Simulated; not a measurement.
# Ho2Ni2Ge2, PBE: a self-consistent calculation at fixed positions

Program: an electronic-structure code (development build), plane waves with its own PAW datasets. The cell is disordered. It was generated, and needn't be a real material.

## Input

Lengths are in Å, energies in eV and positions fractional. Keys for the starting density, mixing and convergence are left out.

```yaml
crystal:
  lattice:
    - [4.989872, -0.754216, -0.426576]
    - [-0.675416, 5.027317, -0.950872]
    - [-0.040076, -1.221189, 5.107184]
  atoms:
    - { symbol: Ho, position: [0.371198, 0.542347, 0.673461] }
    - { symbol: Ho, position: [0.875676, 0.188045, 0.891671] }
    - { symbol: Ni, position: [0.180809, 0.925223, 0.129696] }
    - { symbol: Ni, position: [0.662191, 0.146721, 0.364944] }
    - { symbol: Ge, position: [0.438187, 0.377882, 0.113137] }
    - { symbol: Ge, position: [0.873004, 0.721738, 0.37679] }
kpoints:
  mp_grid: { grid: [4, 4, 4], shift: [0.5, 0.0, 0.0] }
magnetization:
  spin_polarized: false
scf:
  occupations: { method: fermi_dirac }
  lower_state_search: "off"
hamiltonian:
  pseudopotentials: { kind: paw }
  xc: pbe
basis:
  ecutwfc: 420
```

## Result

- Free energy: -42904.0369 eV per cell, -7150.6728 eV per atom (its zero depends on the PAW datasets)
- Energy extrapolated to zero smearing: -42903.3543 eV per cell
- Valence electrons: 106
- k-points at the start of the run: 32
- Spin: not polarised

Electrons near each atom are the smooth valence density's integral over a sphere (radii in Å: Ho 1.40, Ni 1.38, Ge 1.40). The spheres may overlap, only waves up to 11 Å⁻¹ are summed, and the values aren't ionic charges.

| Atom | Electrons |
|---|---|
| Ho 1 | 19.00 |
| Ho 2 | 19.10 |
| Ni 3 | 17.58 |
| Ni 4 | 17.51 |
| Ge 5 | 13.30 |
| Ge 6 | 13.06 |

Long-wave Fourier components of the smooth valence density, as its integral over the cell times exp(-iG·r), in electrons:

| h k l | d, Å | Re | Im |
|---|---|---|---|
| 1 0 0 | 4.812 | -3.98 | 2.76 |
| 0 0 1 | 4.723 | 6.33 | -13.6 |
| 0 1 0 | 4.491 | 3.31 | -13.2 |
| 0 1 -1 | 4.325 | 6.41 | 5.58 |
| 1 -1 0 | 3.943 | 2.59 | 1.76 |
| 1 0 -1 | 3.723 | 4.49 | -12.8 |
| 1 -1 1 | 3.449 | -33.4 | 0.24 |
| 1 0 1 | 3.103 | 14.0 | -12.0 |
| 1 1 -1 | 3.026 | 7.13 | -28.6 |
| 1 1 0 | 2.872 | 34.8 | 19.8 |
| 1 -1 -1 | 2.730 | 37.3 | -6.15 |
| 0 1 1 | 2.718 | 11.2 | -27.7 |
| 0 1 -2 | 2.608 | -9.57 | -19.2 |
| 0 2 -1 | 2.490 | -10.5 | 13.2 |

This state isn't known to be the ground state.
